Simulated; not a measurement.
# Cu2CaS2, HSE06: a self-consistent calculation at fixed positions

Program: an electronic-structure code (development build), plane waves with its own PAW datasets. The cell is strained, with displaced atoms. It was generated, and needn't be a real material.

## Input

Lengths are in Å, energies in eV and positions fractional. Keys for the starting density, mixing and convergence are left out.

```yaml
crystal:
  lattice:
    - [2.002772, 3.465889, 0.005809]
    - [-2.006344, 3.467951, 0.007853]
    - [-0.003384, 0.01306, 6.649686]
  atoms:
    - { symbol: Cu, position: [0.331835, 0.293228, 0.36523], spin: 1.0 }
    - { symbol: Cu, position: [0.581816, 0.646817, 0.637853], spin: 1.0 }
    - { symbol: Ca, position: [0.999319, 0.929314, 0.992411], spin: 0.0 }
    - { symbol: S, position: [0.39349, 0.265711, 0.742207], spin: 0.0 }
    - { symbol: S, position: [0.64396, 0.600529, 0.27753], spin: 0.0 }
kpoints:
  mp_grid: { grid: [3, 3, 2], shift: [0, 0, 0] }
magnetization:
  spin_polarized: true
scf:
  occupations: { method: fermi_dirac }
hamiltonian:
  pseudopotentials: { kind: paw }
  xc: hse06
basis:
  ecutwfc: 420
```

## Result

The hybrid ran on the mesh above. Its free energy and density were then corrected to a 5×5×3 mesh, by adding the change that a PBE run showed between the two meshes.

- Free energy: -16876.1999 eV per cell, -3375.2400 eV per atom (its zero depends on the PAW datasets)
- Valence electrons: 60
- k-points at the start of the run: 10
- Spin: collinear, with every site's spin moment under 0.01 μB

Electrons near each atom are the smooth valence density's integral over a sphere (radii in Å: Cu 1.40, Ca 1.40, S 1.32). The spheres may overlap, only waves up to 11 Å⁻¹ are summed, and the values aren't ionic charges.

| Atom | Electrons |
|---|---|
| Cu 1 | 18.58 |
| Cu 2 | 18.73 |
| Ca 3 | 8.39 |
| S 4 | 5.59 |
| S 5 | 5.50 |

Long-wave Fourier components of the smooth valence density, as its integral over the cell times exp(-iG·r), in electrons:

| h k l | d, Å | Re | Im |
|---|---|---|---|
| 0 0 1 | 6.650 | -16.0 | 0.69 |
| 0 1 0 | 3.472 | -10.9 | -1.27 |
| 1 0 0 | 3.469 | -19.5 | -5.31 |
| 1 1 0 | 3.467 | -4.89 | -2.15 |
| 0 0 2 | 3.325 | -4.42 | 1.45 |
| 0 1 1 | 3.082 | -1.47 | 2.45 |
| 1 1 1 | 3.079 | 24.6 | 13.4 |
| 1 0 1 | 3.077 | 7.84 | -1.01 |
| 1 0 -1 | 3.074 | 30.5 | 8.12 |
| 0 1 -1 | 3.074 | 29.3 | 5.73 |
| 1 1 -1 | 3.069 | -3.05 | -2.63 |
| 0 1 2 | 2.405 | 29.3 | 6.80 |
| 1 1 2 | 2.404 | -15.8 | -7.34 |
| 1 0 2 | 2.402 | 26.4 | 5.24 |

This state isn't known to be the ground state.
